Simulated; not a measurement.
# Ag2ErIn, PBE: a self-consistent calculation at fixed positions

Program: an electronic-structure code (development build), plane waves with its own PAW datasets. The cell matches entry 1509792 of the Crystallography Open Database, at 1.039 times its volume per atom.

## Input

Lengths are in Å, energies in eV and positions fractional. Keys for the starting density, mixing and convergence are left out.

```yaml
crystal:
  lattice:
    - [0.0, 3.485666, 3.485666]
    - [3.485666, 0.0, 3.485666]
    - [3.485666, 3.485666, 0.0]
  atoms:
    - { symbol: Ag, position: [0.25, 0.25, 0.25] }
    - { symbol: Ag, position: [0.75, 0.75, 0.75] }
    - { symbol: Er, position: [0.0, 0.0, 0.0] }
    - { symbol: In, position: [0.5, 0.5, 0.5] }
kpoints:
  mp_grid: { grid: [5, 5, 5], shift: [0.0, 0.0, 0.0] }
magnetization:
  spin_polarized: false
scf:
  occupations: { method: fermi_dirac }
  lower_state_search: "off"
hamiltonian:
  pseudopotentials: { kind: paw }
  xc: pbe
basis:
  ecutwfc: 420
```

## Result

- Free energy: -32866.3436 eV per cell, -8216.5859 eV per atom (its zero depends on the PAW datasets)
- Energy extrapolated to zero smearing: -32866.0334 eV per cell
- Valence electrons: 73
- k-points at the start of the run: 10
- Spin: not polarised

Electrons near each atom are the smooth valence density's integral over a sphere (radii in Å: Ag 1.40, Er 1.40, In 1.40). The spheres may overlap, only waves up to 11 Å⁻¹ are summed, and the values aren't ionic charges.

| Atom | Electrons |
|---|---|
| Ag 1 | 18.10 |
| Ag 2 | 18.10 |
| Er 3 | 20.02 |
| In 4 | 11.47 |

Long-wave Fourier components of the smooth valence density, as its integral over the cell times exp(-iG·r), in electrons:

| h k l | d, Å | Re | Im |
|---|---|---|---|
| 0 0 1 | 4.025 | 7.64 | 0.00 |
| 0 1 0 | 4.025 | 7.64 | 0.00 |
| 1 0 0 | 4.025 | 7.64 | 0.00 |
| 1 1 1 | 4.025 | 7.64 | 0.00 |
| 0 1 1 | 3.486 | -3.45 | 0.00 |
| 1 0 1 | 3.486 | -3.45 | 0.00 |
| 1 1 0 | 3.486 | -3.45 | 0.00 |
| 0 1 -1 | 2.465 | 40.0 | 0.00 |
| 1 0 -1 | 2.465 | 40.0 | 0.00 |
| 1 1 2 | 2.465 | 40.0 | 0.00 |
| 1 2 1 | 2.465 | 40.0 | 0.00 |
| 1 -1 0 | 2.465 | 40.0 | 0.00 |
| 2 1 1 | 2.465 | 40.0 | 0.00 |
| 0 1 2 | 2.102 | 5.82 | 0.00 |

This state isn't known to be the ground state.
